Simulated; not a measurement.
# In8Pt2Sm2, PBE: a self-consistent calculation at fixed positions

Program: an electronic-structure code (development build), plane waves with its own PAW datasets. The cell is a known structure type with other elements put in, then strained and with its atoms displaced. It was generated, and needn't be a real material.

## Input

Lengths are in Å, energies in eV and positions fractional. Keys for the starting density, mixing and convergence are left out.

```yaml
crystal:
  lattice:
    - [4.592228, 0.044544, -0.043063]
    - [2.213189, -8.466246, -0.163202]
    - [0.072815, -0.128676, -7.621636]
  atoms:
    - { symbol: In, position: [0.465207, 0.011698, 0.99642] }
    - { symbol: In, position: [0.508065, 0.990938, 0.504385] }
    - { symbol: Pt, position: [0.762875, 0.433958, 0.750731] }
    - { symbol: Pt, position: [0.217362, 0.542483, 0.254611] }
    - { symbol: In, position: [0.322592, 0.363936, 0.949187] }
    - { symbol: In, position: [0.725332, 0.630093, 0.448479] }
    - { symbol: In, position: [0.721197, 0.619411, 0.04357] }
    - { symbol: In, position: [0.296042, 0.366602, 0.530587] }
    - { symbol: Sm, position: [0.12107, 0.733568, 0.75017] }
    - { symbol: Sm, position: [0.863565, 0.255151, 0.264573] }
    - { symbol: In, position: [0.934047, 0.131022, 0.744051] }
    - { symbol: In, position: [0.054961, 0.87445, 0.233564] }
kpoints:
  mp_grid: { grid: [4, 2, 3], shift: [0.0, 0.0, 0.0] }
magnetization:
  spin_polarized: false
scf:
  occupations: { method: fermi_dirac }
  lower_state_search: "off"
hamiltonian:
  pseudopotentials: { kind: paw }
  xc: pbe
basis:
  ecutwfc: 420
```

## Result

- Free energy: -86314.4523 eV per cell, -7192.8710 eV per atom (its zero depends on the PAW datasets)
- Energy extrapolated to zero smearing: -86313.5618 eV per cell
- Valence electrons: 172
- k-points at the start of the run: 14
- Spin: not polarised

Electrons near each atom are the smooth valence density's integral over a sphere (radii in Å: In 1.40, Pt 1.40, Sm 1.40). The spheres may overlap, only waves up to 11 Å⁻¹ are summed, and the values aren't ionic charges.

| Atom | Electrons |
|---|---|
| In 1 | 11.41 |
| In 2 | 11.39 |
| Pt 3 | 17.04 |
| Pt 4 | 17.07 |
| In 5 | 11.54 |
| In 6 | 11.54 |
| In 7 | 11.52 |
| In 8 | 11.60 |
| Sm 9 | 13.64 |
| Sm 10 | 13.66 |
| In 11 | 11.51 |
| In 12 | 11.43 |

Long-wave Fourier components of the smooth valence density, as its integral over the cell times exp(-iG·r), in electrons:

| h k l | d, Å | Re | Im |
|---|---|---|---|
| 0 1 0 | 8.484 | -26.0 | -3.94 |
| 0 0 1 | 7.617 | -1.12 | -0.28 |
| 0 1 1 | 5.766 | 9.49 | 1.55 |
| 0 1 -1 | 5.575 | -8.12 | -0.53 |
| 1 0 0 | 4.454 | 8.37 | 1.17 |
| 1 1 0 | 4.409 | -0.93 | 2.30 |
| 0 2 0 | 4.242 | 15.1 | 1.21 |
| 1 1 1 | 3.862 | 10.9 | 2.31 |
| 1 0 1 | 3.862 | -9.43 | -4.66 |
| 1 0 -1 | 3.828 | 6.55 | 0.06 |
| 0 0 2 | 3.809 | -16.3 | 3.00 |
| 1 1 -1 | 3.772 | -7.28 | -3.72 |
| 0 2 1 | 3.760 | -3.70 | -4.34 |
| 0 2 -1 | 3.654 | 6.65 | 1.61 |

This state isn't known to be the ground state.
